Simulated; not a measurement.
# In4Sr2As4, PBE: a self-consistent calculation at fixed positions

Program: an electronic-structure code (development build), plane waves with its own PAW datasets. The cell is strained, with displaced atoms. It was generated, and needn't be a real material.

## Input

Lengths are in Å, energies in eV and positions fractional. Keys for the starting density, mixing and convergence are left out.

```yaml
crystal:
  lattice:
    - [2.097534, 3.738518, 0.001338]
    - [-2.142923, 3.764724, 0.019633]
    - [-0.078471, 0.051933, 18.154478]
  atoms:
    - { symbol: In, position: [0.344173, 0.321945, 0.172311] }
    - { symbol: In, position: [0.65782, 0.664155, 0.680281] }
    - { symbol: In, position: [0.315554, 0.364837, 0.332321] }
    - { symbol: In, position: [0.714649, 0.629108, 0.811572] }
    - { symbol: Sr, position: [0.970066, 0.021288, 0.989566] }
    - { symbol: Sr, position: [0.953365, 0.039444, 0.493185] }
    - { symbol: As, position: [0.33331, 0.295076, 0.595048] }
    - { symbol: As, position: [0.673286, 0.638476, 0.100952] }
    - { symbol: As, position: [0.272712, 0.340427, 0.888118] }
    - { symbol: As, position: [0.691829, 0.686839, 0.395562] }
kpoints:
  mp_grid: { grid: [5, 5, 1], shift: [0.0, 0.5, 0.5] }
magnetization:
  spin_polarized: false
scf:
  occupations: { method: fermi_dirac }
  lower_state_search: "off"
hamiltonian:
  pseudopotentials: { kind: paw }
  xc: pbe
basis:
  ecutwfc: 420
```

## Result

- Free energy: -48908.8127 eV per cell, -4890.8813 eV per atom (its zero depends on the PAW datasets)
- Energy extrapolated to zero smearing: -48908.8114 eV per cell
- Valence electrons: 132
- k-points at the start of the run: 13
- Spin: not polarised

Electrons near each atom are the smooth valence density's integral over a sphere (radii in Å: In 1.40, Sr 1.40, As 1.40). The spheres may overlap, only waves up to 11 Å⁻¹ are summed, and the values aren't ionic charges.

| Atom | Electrons |
|---|---|
| In 1 | 11.38 |
| In 2 | 11.50 |
| In 3 | 11.45 |
| In 4 | 11.60 |
| Sr 5 | 8.06 |
| Sr 6 | 8.11 |
| As 7 | 14.02 |
| As 8 | 14.06 |
| As 9 | 14.14 |
| As 10 | 14.18 |

Long-wave Fourier components of the smooth valence density, as the integral over the cell of the density times exp(-iG·r), in electrons:

| h k l | d, Å | Re | Im |
|---|---|---|---|
| 0 0 1 | 18.154 | -1.69 | 1.31 |
| 0 0 2 | 9.077 | 3.97 | 2.39 |
| 0 0 3 | 6.051 | -2.63 | -5.66 |
| 0 0 4 | 4.538 | -38.7 | -2.20 |
| 1 1 0 | 3.751 | -35.0 | -1.90 |
| 0 1 0 | 3.711 | -30.3 | -4.13 |
| 1 1 1 | 3.678 | 9.67 | -6.27 |
| 1 0 0 | 3.672 | -20.9 | 2.89 |
| 1 1 -1 | 3.670 | -4.60 | 0.01 |
| 0 1 1 | 3.643 | -5.19 | -0.02 |
| 0 0 5 | 3.631 | 2.38 | 5.98 |
| 0 1 -1 | 3.628 | -2.13 | -0.37 |
| 1 0 -1 | 3.603 | 5.93 | -3.44 |
| 1 0 1 | 3.596 | 0.67 | 1.98 |

This state isn't known to be the ground state.
